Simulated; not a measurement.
# Fe2Cs2S4, a composed functional: a self-consistent calculation at fixed positions

Program: an electronic-structure code (development build), plane waves with its own PAW datasets. The cell is a known structure type with other elements put in, at an estimated volume. It was generated, and needn't be a real material.

## Input

Lengths are in Å, energies in eV and positions fractional. Keys for the starting density, mixing and convergence are left out.

```yaml
crystal:
  lattice:
    - [3.61594135, 5.84415369, 0.0]
    - [3.61594135, -5.84415369, 0.0]
    - [2.06580936, 0.0, -5.06212633]
  atoms:
    - { symbol: Fe, position: [0.0, 0.0, 0.75] }
    - { symbol: Fe, position: [0.0, 0.0, 0.25] }
    - { symbol: Cs, position: [0.354, 0.646, 0.75] }
    - { symbol: Cs, position: [0.646, 0.354, 0.25] }
    - { symbol: S, position: [0.299, 0.079, 0.93] }
    - { symbol: S, position: [0.921, 0.701, 0.57] }
    - { symbol: S, position: [0.701, 0.921, 0.07] }
    - { symbol: S, position: [0.079, 0.299, 0.43] }
kpoints:
  mp_grid: { grid: [3, 3, 4], shift: [0.5, 0.5, 0.5] }
magnetization:
  spin_polarized: false
scf:
  occupations: { method: fermi_dirac }
  lower_state_search: "off"
hamiltonian:
  pseudopotentials: { kind: paw }
  xc: { exchange: { b88: 0.87, pbe: 0.13 }, correlation: pbe }
basis:
  ecutwfc: 420
```

## Result

- Free energy: -23980.8767 eV per cell, -2997.6096 eV per atom (its zero depends on the PAW datasets)
- Energy extrapolated to zero smearing: -23980.7293 eV per cell
- Valence electrons: 74
- k-points at the start of the run: 12
- Spin: not polarised

Electrons near each atom are the smooth valence density's integral over a sphere (radii in Å: Fe 1.40, Cs 1.40, S 1.32). The spheres may overlap, only waves up to 11 Å⁻¹ are summed, and the values aren't ionic charges.

| Atom | Electrons |
|---|---|
| Fe 1 | 15.92 |
| Fe 2 | 15.92 |
| Cs 3 | 6.71 |
| Cs 4 | 6.71 |
| S 5 | 5.32 |
| S 6 | 5.32 |
| S 7 | 5.32 |
| S 8 | 5.32 |

Long-wave Fourier components of the smooth valence density, as its integral over the cell times exp(-iG·r), in electrons:

| h k l | d, Å | Re | Im |
|---|---|---|---|
| 1 -1 0 | 5.844 | 29.2 | 0.00 |
| 0 1 0 | 5.810 | 26.6 | 0.00 |
| 1 0 0 | 5.810 | 26.6 | 0.00 |
| 0 1 1 | 4.645 | -1.17 | 0.00 |
| 1 0 1 | 4.645 | 1.17 | 0.00 |
| 1 -1 1 | 3.826 | -2.48 | 0.00 |
| 1 -1 -1 | 3.826 | 2.48 | 0.00 |
| 1 -2 0 | 3.368 | 28.6 | 0.00 |
| 2 -1 0 | 3.368 | 28.6 | 0.00 |
| 1 1 0 | 3.348 | 22.5 | 0.00 |
| 0 1 -1 | 3.316 | 13.6 | 0.00 |
| 1 0 -1 | 3.316 | -13.6 | 0.00 |
| 1 -2 -1 | 3.087 | 4.17 | 0.00 |
| 2 -1 1 | 3.087 | -4.17 | 0.00 |

This state isn't known to be the ground state.
